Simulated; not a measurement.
# S2CrSc, PBE0: a self-consistent calculation at fixed positions

Program: an electronic-structure code (development build), plane waves with its own PAW datasets. The cell is a known structure type with other elements put in, at an estimated volume. It was generated, and needn't be a real material.

## Input

Lengths are in Å, energies in eV and positions fractional. Keys for the starting density, mixing and convergence are left out.

```yaml
crystal:
  lattice:
    - [1.864082, 3.228681, 0.0]
    - [-1.864082, 3.228681, 0.0]
    - [0.0, 0.0, 6.089609]
  atoms:
    - { symbol: S, position: [0.3333, 0.3334, 0.776], spin: 0.0 }
    - { symbol: S, position: [0.6667, 0.6666, 0.2542], spin: 0.0 }
    - { symbol: Cr, position: [0.3333, 0.3334, 0.4126], spin: 3.0 }
    - { symbol: Sc, position: [0.0, 0.0, 0.0], spin: 0.0 }
kpoints:
  mp_grid: { grid: [6, 6, 3], shift: [0, 0, 0] }
magnetization:
  spin_polarized: true
scf:
  occupations: { method: fermi_dirac, width: 0.0372 }
hamiltonian:
  pseudopotentials: { kind: paw }
  xc: pbe0
basis:
  ecutwfc: 420
```

## Result

- Free energy: -7323.9998 eV per cell, -1831.0000 eV per atom (its zero depends on the PAW datasets)
- Energy extrapolated to zero smearing: -7323.9998 eV per cell
- Valence electrons: 37
- k-points at the start of the run: 34
- Spin: collinear
- Total spin moment of the cell: about 4.9 μB

Electrons near each atom are the smooth valence density's integral over a sphere (radii in Å: S 1.32, Cr 1.40, Sc 1.40). The spheres may overlap, only waves up to 11 Å⁻¹ are summed, and the values aren't ionic charges. The spin moments are the program's own, from other spheres that don't overlap.

| Atom | Electrons | Spin moment, μB |
|---|---|---|
| S 1 | 5.59 | 0.01 |
| S 2 | 5.67 | 0.02 |
| Cr 3 | 13.54 | 3.47 |
| Sc 4 | 9.54 | 0.17 |

Long-wave Fourier components of the smooth valence density, as its integral over the cell times exp(-iG·r), in electrons:

| h k l | d, Å | Re | Im |
|---|---|---|---|
| 0 0 1 | 6.090 | -0.74 | -6.50 |
| 0 1 0 | 3.229 | -1.37 | -8.57 |
| 1 1 0 | 3.229 | -1.36 | 8.58 |
| 1 0 0 | 3.229 | -1.36 | -8.58 |
| 0 0 2 | 3.045 | 5.33 | 9.53 |
| 0 1 1 | 2.853 | 9.75 | 8.76 |
| 0 1 -1 | 2.853 | 9.66 | 3.95 |
| 1 1 1 | 2.853 | 9.66 | -3.95 |
| 1 1 -1 | 2.853 | 9.74 | -8.76 |
| 1 0 1 | 2.853 | 9.74 | 8.76 |
| 1 0 -1 | 2.853 | 9.66 | 3.95 |
| 0 1 2 | 2.215 | 10.3 | -6.60 |
| 0 1 -2 | 2.215 | -2.00 | 0.55 |
| 1 1 2 | 2.215 | -2.00 | -0.55 |

This state isn't known to be the ground state. A hybrid can settle in a wrong state on a partly filled d or f shell, so these values are doubtful.
